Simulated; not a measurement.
# LuAs, a composed functional: a self-consistent calculation at fixed positions

Program: an electronic-structure code (development build), plane waves with its own PAW datasets. The cell is a known structure type with other elements put in, at an estimated volume. It was generated, and needn't be a real material.

## Input

Lengths are in Å, energies in eV and positions fractional. Keys for the starting density, mixing and convergence are left out.

```yaml
crystal:
  lattice:
    - [0.0, 2.862438, 2.862438]
    - [2.862438, 0.0, 2.862438]
    - [2.862438, 2.862438, 0.0]
  atoms:
    - { symbol: Lu, position: [0.0, 0.0, 0.0] }
    - { symbol: As, position: [0.5, 0.5, 0.5] }
kpoints:
  mp_grid: { grid: [3, 3, 3], shift: [0, 0, 0] }
magnetization:
  spin_polarized: false
scf:
  occupations: { method: fermi_dirac, width: 0.0172 }
hamiltonian:
  pseudopotentials: { kind: paw }
  xc:
    exchange: hjs_pbesol
    correlation: pbesol
    exx: { coeff: 0.284, omega: 0.188 }
basis:
  ecutwfc: 420
```

## Result

The hybrid ran on the mesh above. Its free energy and density were then corrected to a 5×5×5 mesh, by adding the change that a PBEsol run showed between the two meshes.

- Free energy: -19478.3577 eV per cell, -9739.1788 eV per atom (its zero depends on the PAW datasets)
- Valence electrons: 40
- k-points at the start of the run: 4
- Spin: not polarised

Electrons near each atom are the smooth valence density's integral over a sphere (radii in Å: Lu 1.40, As 1.40). The spheres may overlap, only waves up to 11 Å⁻¹ are summed, and the values aren't ionic charges.

| Atom | Electrons |
|---|---|
| Lu 1 | 22.78 |
| As 2 | 14.29 |

Long-wave Fourier components of the smooth valence density, as its integral over the cell times exp(-iG·r), in electrons:

| h k l | d, Å | Re | Im |
|---|---|---|---|
| 0 0 1 | 3.305 | 7.29 | 0.00 |
| 0 1 0 | 3.305 | 7.29 | 0.00 |
| 1 0 0 | 3.305 | 7.29 | 0.00 |
| 1 1 1 | 3.305 | 7.29 | 0.00 |
| 0 1 1 | 2.862 | 26.5 | 0.00 |
| 1 0 1 | 2.862 | 26.5 | 0.00 |
| 1 1 0 | 2.862 | 26.5 | 0.00 |
| 0 1 -1 | 2.024 | 19.9 | 0.00 |
| 1 0 -1 | 2.024 | 19.9 | 0.00 |
| 1 1 2 | 2.024 | 19.9 | 0.00 |
| 1 2 1 | 2.024 | 19.9 | 0.00 |
| 1 -1 0 | 2.024 | 19.9 | 0.00 |
| 2 1 1 | 2.024 | 19.9 | 0.00 |
| 0 1 2 | 1.726 | 4.62 | 0.00 |

This state isn't known to be the ground state.
